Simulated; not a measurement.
# H4Ti2Fe2, PBE: a self-consistent calculation at fixed positions

Program: an electronic-structure code (development build), plane waves with its own PAW datasets. The cell matches entry 1525207 of the Crystallography Open Database, at 0.985 times its volume per atom.

## Input

Lengths are in Å, energies in eV and positions fractional. Keys for the starting density, mixing and convergence are left out.

```yaml
crystal:
  lattice:
    - [4.683651, 0.0, 0.0]
    - [-0.573508, 4.637381, 0.0]
    - [0.0, 0.0, 2.820338]
  atoms:
    - { symbol: H, position: [0.0, 0.0, 0.0] }
    - { symbol: Ti, position: [0.274, 0.231, 0.5] }
    - { symbol: Ti, position: [0.726, 0.769, 0.5] }
    - { symbol: H, position: [0.5, 0.0, 0.0] }
    - { symbol: H, position: [0.0, 0.5, 0.5] }
    - { symbol: H, position: [0.5, 0.5, 0.0] }
    - { symbol: Fe, position: [0.2, 0.736, 0.0] }
    - { symbol: Fe, position: [0.8, 0.264, 0.0] }
kpoints:
  mp_grid: { grid: [4, 4, 6], shift: [0.5, 0.5, 0.5] }
magnetization:
  spin_polarized: false
scf:
  occupations: { method: fermi_dirac }
  lower_state_search: "off"
hamiltonian:
  pseudopotentials: { kind: paw }
  xc: pbe
basis:
  ecutwfc: 420
```

## Result

- Free energy: -14025.8210 eV per cell, -1753.2276 eV per atom (its zero depends on the PAW datasets)
- Energy extrapolated to zero smearing: -14025.7289 eV per cell
- Valence electrons: 60
- k-points at the start of the run: 24
- Spin: not polarised

Electrons near each atom are the smooth valence density's integral over a sphere (radii in Å: H 0.66, Ti 1.40, Fe 1.40). The spheres may overlap, only waves up to 11 Å⁻¹ are summed, and the values aren't ionic charges.

| Atom | Electrons |
|---|---|
| H 1 | 0.78 |
| Ti 2 | 11.17 |
| Ti 3 | 11.17 |
| H 4 | 0.72 |
| H 5 | 0.70 |
| H 6 | 0.70 |
| Fe 7 | 16.19 |
| Fe 8 | 16.19 |

Long-wave Fourier components of the smooth valence density, as its integral over the cell times exp(-iG·r), in electrons:

| h k l | d, Å | Re | Im |
|---|---|---|---|
| 1 0 0 | 4.648 | 5.69 | 0.00 |
| 0 1 0 | 4.637 | -0.14 | 0.00 |
| 1 -1 0 | 3.505 | -8.51 | 0.00 |
| 1 1 0 | 3.098 | 6.58 | 0.00 |
| 0 0 1 | 2.820 | 9.48 | 0.00 |
| 1 0 1 | 2.411 | 6.86 | 0.00 |
| 1 0 -1 | 2.411 | 6.86 | 0.00 |
| 0 1 1 | 2.410 | -2.11 | 0.00 |
| 0 1 -1 | 2.410 | -2.11 | 0.00 |
| 2 0 0 | 2.324 | -24.5 | 0.00 |
| 0 2 0 | 2.319 | -28.0 | 0.00 |
| 1 -1 1 | 2.197 | -27.2 | 0.00 |
| 1 -1 -1 | 2.197 | -27.2 | 0.00 |
| 2 -1 0 | 2.188 | -13.7 | 0.00 |

This state isn't known to be the ground state.
